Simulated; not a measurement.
# Bi2Ru2Br2, BLYP: a self-consistent calculation at fixed positions

Program: an electronic-structure code (development build), plane waves with its own PAW datasets. The cell is a known structure type with other elements put in, at an estimated volume. It was generated, and needn't be a real material.

## Input

Lengths are in Å, energies in eV and positions fractional. Keys for the starting density, mixing and convergence are left out.

```yaml
crystal:
  lattice:
    - [3.976989, 0.0, 0.0]
    - [0.0, 3.976989, 0.0]
    - [0.0, 0.0, 8.227902]
  atoms:
    - { symbol: Bi, position: [0.0, 0.5, 0.153] }
    - { symbol: Bi, position: [0.5, 0.0, 0.847] }
    - { symbol: Ru, position: [0.0, 0.0, 0.0] }
    - { symbol: Ru, position: [0.5, 0.5, 0.0] }
    - { symbol: Br, position: [0.0, 0.5, 0.65] }
    - { symbol: Br, position: [0.5, 0.0, 0.35] }
kpoints:
  mp_grid: { grid: [5, 5, 3], shift: [0.5, 0.5, 0.0] }
magnetization:
  spin_polarized: false
scf:
  occupations: { method: fermi_dirac }
  lower_state_search: "off"
hamiltonian:
  pseudopotentials: { kind: paw }
  xc: blyp
basis:
  ecutwfc: 420
```

## Result

- Free energy: -42215.5330 eV per cell, -7035.9222 eV per atom (its zero depends on the PAW datasets)
- Energy extrapolated to zero smearing: -42215.4458 eV per cell
- Valence electrons: 76
- k-points at the start of the run: 12
- Spin: not polarised

Electrons near each atom are the smooth valence density's integral over a sphere (radii in Å: Bi 1.40, Ru 1.40, Br 1.40). The spheres may overlap, only waves up to 11 Å⁻¹ are summed, and the values aren't ionic charges.

| Atom | Electrons |
|---|---|
| Bi 1 | 13.63 |
| Bi 2 | 13.63 |
| Ru 3 | 16.18 |
| Ru 4 | 16.18 |
| Br 5 | 6.03 |
| Br 6 | 6.03 |

Long-wave Fourier components of the smooth valence density, as its integral over the cell times exp(-iG·r), in electrons:

| h k l | d, Å | Re | Im |
|---|---|---|---|
| 0 0 1 | 8.228 | 37.8 | 0.00 |
| 0 0 2 | 4.114 | 14.7 | 0.00 |
| 0 1 1 | 3.581 | 0.00 | 9.06 |
| 0 1 -1 | 3.581 | 0.00 | -9.06 |
| 1 0 1 | 3.581 | 0.00 | -9.06 |
| 1 0 -1 | 3.581 | 0.00 | 9.06 |
| 0 1 2 | 2.859 | 0.00 | 19.1 |
| 0 1 -2 | 2.859 | 0.00 | -19.1 |
| 1 0 2 | 2.859 | 0.00 | -19.1 |
| 1 0 -2 | 2.859 | 0.00 | 19.1 |
| 1 1 0 | 2.812 | -1.23 | 0.00 |
| 1 -1 0 | 2.812 | -1.23 | 0.00 |
| 0 0 3 | 2.743 | 8.68 | 0.00 |
| 1 1 1 | 2.661 | 12.1 | 0.00 |

This state isn't known to be the ground state.
